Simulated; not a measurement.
# Er2Ge2Mn2, PBE with spin-orbit coupling: a self-consistent calculation at fixed positions

Program: an electronic-structure code (development build), plane waves with its own PAW datasets. The cell is a known structure type with other elements put in, at an estimated volume. It was generated, and needn't be a real material.

## Input

Lengths are in Å, energies in eV and positions fractional. Keys for the starting density, mixing and convergence are left out.

```yaml
crystal:
  lattice:
    - [3.98185, 0.0, 0.0]
    - [0.0, 3.98185, 0.0]
    - [0.0, 0.0, 7.485998]
  atoms:
    - { symbol: Er, position: [0.25, 0.25, 0.657], spin: 3, spin_axis: [0.0, 0.0, 1.0] }
    - { symbol: Er, position: [0.75, 0.75, 0.343], spin: -3, spin_axis: [0.0, 0.0, 1.0] }
    - { symbol: Ge, position: [0.25, 0.25, 0.254] }
    - { symbol: Ge, position: [0.75, 0.75, 0.746] }
    - { symbol: Mn, position: [0.75, 0.25, 0.0], spin: 4.5, spin_axis: [0.0, 0.0, 1.0] }
    - { symbol: Mn, position: [0.25, 0.75, 0.0], spin: -4.5, spin_axis: [0.0, 0.0, 1.0] }
kpoints:
  mp_grid: { grid: [5, 5, 3], shift: [0.5, 0.5, 0.0] }
magnetization:
  noncollinear: true
  spin_orbit: true
scf:
  occupations: { method: gaussian, width: 0.0494 }
hamiltonian:
  pseudopotentials: { kind: paw_fr }
  xc: pbe
basis:
  ecutwfc: 420
```

## Result

- Free energy: -40593.2215 eV per cell, -6765.5369 eV per atom (its zero depends on the PAW datasets)
- Energy extrapolated to zero smearing: -40593.2110 eV per cell
- Valence electrons: 102
- k-points at the start of the run: 22
- Spin: spinor wavefunctions
- Total spin moment of the cell: about (0.0, 0.0, 0.0) μB

Electrons near each atom are the smooth valence density's integral over a sphere (radii in Å: Er 1.40, Ge 1.40, Mn 1.40). The spheres may overlap, only waves up to 11 Å⁻¹ are summed, and the values aren't ionic charges. The spin moments are the program's own, under a smooth weight round each atom that overlaps its neighbours', so an atom can show some of a neighbour's spin and they needn't add up to the total.

| Atom | Electrons | Spin moment (x, y, z), μB |
|---|---|---|
| Er 1 | 19.96 | 0.00, 0.00, 2.21 |
| Er 2 | 19.96 | 0.00, 0.00, -2.21 |
| Ge 3 | 13.13 | 0.00, 0.00, -0.01 |
| Ge 4 | 13.13 | 0.00, 0.00, 0.01 |
| Mn 5 | 14.18 | 0.00, 0.00, 3.17 |
| Mn 6 | 14.18 | 0.00, 0.00, -3.17 |

Long-wave Fourier components of the smooth valence density, as the integral over the cell of the density times exp(-iG·r), in electrons:

| h k l | d, Å | Re | Im |
|---|---|---|---|
| 0 0 1 | 7.486 | 5.04 | 0.00 |
| 0 0 2 | 3.743 | -11.4 | 0.00 |
| 0 1 1 | 3.515 | 5.36 | 0.00 |
| 0 1 -1 | 3.515 | -5.36 | 0.00 |
| 1 0 1 | 3.515 | 5.36 | 0.00 |
| 1 0 -1 | 3.515 | -5.36 | 0.00 |
| 1 1 0 | 2.816 | -26.4 | 0.00 |
| 1 -1 0 | 2.816 | 26.4 | 0.00 |
| 0 1 2 | 2.727 | -23.9 | 0.00 |
| 0 1 -2 | 2.727 | 23.9 | 0.00 |
| 1 0 2 | 2.727 | -24.0 | 0.00 |
| 1 0 -2 | 2.727 | 24.0 | 0.00 |
| 1 1 1 | 2.635 | 34.0 | 0.00 |
| 1 1 -1 | 2.635 | 34.0 | 0.00 |

This state isn't known to be the ground state. An open f shell has many self-consistent states, and a run often ends in a higher one.
